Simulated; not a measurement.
# PW, PBE: a self-consistent calculation at fixed positions

Program: an electronic-structure code (development build), plane waves with its own PAW datasets. The cell is a known structure type with other elements put in, then strained and with its atoms displaced. It was generated, and needn't be a real material.

## Input

Lengths are in Å, energies in eV and positions fractional. Keys for the starting density, mixing and convergence are left out.

```yaml
crystal:
  lattice:
    - [-0.026205, 2.534425, 2.558457]
    - [2.573187, -0.045218, 2.577471]
    - [2.557665, 2.537917, -0.029696]
  atoms:
    - { symbol: P, position: [0.442324, 0.529251, 0.534903] }
    - { symbol: W, position: [0.144309, 0.954444, 0.94432] }
kpoints:
  mp_grid: { grid: [6, 6, 6], shift: [0.0, 0.0, 0.5] }
magnetization:
  spin_polarized: false
scf:
  occupations: { method: fermi_dirac }
  lower_state_search: "off"
hamiltonian:
  pseudopotentials: { kind: paw }
  xc: pbe
basis:
  ecutwfc: 420
```

## Result

- Free energy: -11139.0681 eV per cell, -5569.5340 eV per atom (its zero depends on the PAW datasets)
- Energy extrapolated to zero smearing: -11139.0370 eV per cell
- Valence electrons: 19
- k-points at the start of the run: 108
- Spin: not polarised

Electrons near each atom are the smooth valence density's integral over a sphere (radii in Å: P 1.39, W 1.40). The spheres may overlap, only waves up to 11 Å⁻¹ are summed, and the values aren't ionic charges.

| Atom | Electrons |
|---|---|
| P 1 | 5.34 |
| W 2 | 12.65 |

Long-wave Fourier components of the smooth valence density, as its integral over the cell times exp(-iG·r), in electrons:

| h k l | d, Å | Re | Im |
|---|---|---|---|
| 0 1 0 | 3.002 | 5.24 | 2.49 |
| 0 0 1 | 2.978 | 5.08 | 2.97 |
| 1 0 0 | 2.973 | 2.76 | -6.55 |
| 1 1 1 | 2.932 | 5.15 | -1.88 |
| 1 1 0 | 2.582 | 6.08 | -3.30 |
| 0 1 1 | 2.578 | 5.88 | 3.10 |
| 1 0 1 | 2.558 | 6.19 | -2.98 |
| 0 1 -1 | 1.835 | 3.30 | -0.20 |
| 1 -1 0 | 1.831 | 1.28 | -2.92 |
| 1 0 -1 | 1.829 | 1.07 | -2.97 |
| 1 2 1 | 1.821 | 3.15 | 0.02 |
| 1 1 2 | 1.801 | 3.07 | 0.21 |
| 2 1 1 | 1.800 | 1.30 | -2.85 |
| 1 2 0 | 1.564 | 2.23 | -0.49 |

This state isn't known to be the ground state.
